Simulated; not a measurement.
# Sn4Ni3, PBE +U: a self-consistent calculation at fixed positions

Program: an electronic-structure code (development build), plane waves with its own PAW datasets. The cell is strained, with displaced atoms. It was generated, and needn't be a real material.

## Input

Lengths are in Å, energies in eV and positions fractional. Keys for the starting density, mixing and convergence are left out.

```yaml
crystal:
  lattice:
    - [-0.000985, 4.183157, -0.029236]
    - [6.195542, -2.093059, 0.01304]
    - [1.374755, 0.035985, -5.10192]
  atoms:
    - { symbol: Sn, position: [0.449074, 0.898143, 0.372512] }
    - { symbol: Sn, position: [0.551667, 0.189012, 0.675375] }
    - { symbol: Ni, position: [0.91379, 0.982764, 0.046204] }
    - { symbol: Sn, position: [0.202673, 0.373154, 0.205876] }
    - { symbol: Sn, position: [0.869803, 0.676886, 0.782325] }
    - { symbol: Ni, position: [0.218796, 0.386314, 0.703667] }
    - { symbol: Ni, position: [0.870795, 0.588474, 0.395175] }
kpoints:
  mp_grid: { grid: [5, 3, 4], shift: [0.5, 0.5, 0.5] }
magnetization:
  spin_polarized: false
scf:
  occupations: { method: gaussian, width: 0.023 }
  lower_state_search: "off"
hamiltonian:
  pseudopotentials: { kind: paw }
  xc: pbe
  hubbard: { projectors: atomic, sites: [{ species: Ni, l: d, u_eff: 1.57 }] }
basis:
  ecutwfc: 420
```

## Result

- Free energy: -41613.7188 eV per cell, -5944.8170 eV per atom (its zero depends on the PAW datasets)
- Energy extrapolated to zero smearing: -41613.7185 eV per cell
- Valence electrons: 110
- k-points at the start of the run: 30
- Spin: not polarised

Electrons near each atom are the smooth valence density's integral over a sphere (radii in Å: Sn 1.40, Ni 1.38). The spheres may overlap, only waves up to 11 Å⁻¹ are summed, and the values aren't ionic charges.

| Atom | Electrons |
|---|---|
| Sn 1 | 12.36 |
| Sn 2 | 12.53 |
| Ni 3 | 17.60 |
| Sn 4 | 12.26 |
| Sn 5 | 12.37 |
| Ni 6 | 17.97 |
| Ni 7 | 17.93 |

Eigenvalues of the Hubbard occupation matrices (for one spin):

- Ni 3 3d: 0.87 0.89 0.93 0.96 0.96
- Ni 6 3d: 0.90 0.91 0.93 0.94 0.96
- Ni 7 3d: 0.90 0.91 0.93 0.94 0.95

Long-wave Fourier components of the smooth valence density, as its integral over the cell times exp(-iG·r), in electrons:

| h k l | d, Å | Re | Im |
|---|---|---|---|
| 0 1 0 | 5.981 | -9.74 | -2.10 |
| 0 0 1 | 5.101 | -9.50 | 3.13 |
| 0 1 1 | 4.503 | 30.6 | -9.86 |
| 1 -1 0 | 3.954 | 10.7 | -0.26 |
| 1 0 0 | 3.943 | 17.4 | 1.77 |
| 0 1 -1 | 3.462 | 6.10 | 5.24 |
| 1 0 1 | 3.281 | 17.6 | -2.37 |
| 1 -1 -1 | 3.241 | 18.0 | 10.0 |
| 1 -1 1 | 3.020 | 25.5 | 18.8 |
| 0 2 0 | 2.991 | 12.6 | 8.01 |
| 1 0 -1 | 2.980 | 9.98 | 7.18 |
| 0 2 1 | 2.935 | 12.2 | -10.3 |
| 1 -2 0 | 2.892 | -20.9 | 10.6 |
| 1 1 0 | 2.880 | -32.4 | 20.3 |

This state isn't known to be the ground state.
